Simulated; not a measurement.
# I2La2Br2, PBE: a self-consistent calculation at fixed positions

Program: an electronic-structure code (development build), plane waves with its own PAW datasets. The cell is a known structure type with other elements put in, at an estimated volume. It was generated, and needn't be a real material.

## Input

Lengths are in Å, energies in eV and positions fractional. Keys for the starting density, mixing and convergence are left out.

```yaml
crystal:
  lattice:
    - [4.684522, 0.0, 0.0]
    - [0.0, 4.684522, 0.0]
    - [0.0, 0.0, 9.442685]
  atoms:
    - { symbol: I, position: [0.0, 0.0, 0.0] }
    - { symbol: I, position: [0.5, 0.5, 0.0] }
    - { symbol: La, position: [0.0, 0.5, 0.144] }
    - { symbol: La, position: [0.5, 0.0, 0.856] }
    - { symbol: Br, position: [0.0, 0.5, 0.65] }
    - { symbol: Br, position: [0.5, 0.0, 0.35] }
kpoints:
  mp_grid: { grid: [4, 4, 2], shift: [0.5, 0.5, 0.5] }
magnetization:
  spin_polarized: false
scf:
  occupations: { method: fermi_dirac, width: 0.0403 }
  lower_state_search: "off"
hamiltonian:
  pseudopotentials: { kind: paw }
  xc: pbe
basis:
  ecutwfc: 420
```

## Result

- Free energy: -33092.1867 eV per cell, -5515.3644 eV per atom (its zero depends on the PAW datasets)
- Energy extrapolated to zero smearing: -33092.1746 eV per cell
- Valence electrons: 70
- k-points at the start of the run: 3
- Spin: not polarised

Electrons near each atom are the smooth valence density's integral over a sphere (radii in Å: I 1.40, La 1.40, Br 1.40). The spheres may overlap, only waves up to 11 Å⁻¹ are summed, and the values aren't ionic charges.

| Atom | Electrons |
|---|---|
| I 1 | 15.64 |
| I 2 | 15.64 |
| La 3 | 8.65 |
| La 4 | 8.65 |
| Br 5 | 5.98 |
| Br 6 | 5.98 |

Long-wave Fourier components of the smooth valence density, as its integral over the cell times exp(-iG·r), in electrons:

| h k l | d, Å | Re | Im |
|---|---|---|---|
| 0 0 1 | 9.443 | 36.2 | 0.00 |
| 0 0 2 | 4.721 | 20.9 | 0.00 |
| 0 1 1 | 4.197 | 0.00 | 2.34 |
| 0 1 -1 | 4.197 | 0.00 | -2.34 |
| 1 0 1 | 4.197 | 0.00 | -2.34 |
| 1 0 -1 | 4.197 | 0.00 | 2.34 |
| 0 1 2 | 3.325 | 0.00 | 15.9 |
| 0 1 -2 | 3.325 | 0.00 | -15.9 |
| 1 0 2 | 3.325 | 0.00 | -15.9 |
| 1 0 -2 | 3.325 | 0.00 | 15.9 |
| 1 1 0 | 3.312 | 5.70 | 0.00 |
| 1 -1 0 | 3.312 | 5.70 | 0.00 |
| 0 0 3 | 3.148 | 19.0 | 0.00 |
| 1 1 1 | 3.126 | 19.0 | 0.00 |

This state isn't known to be the ground state.
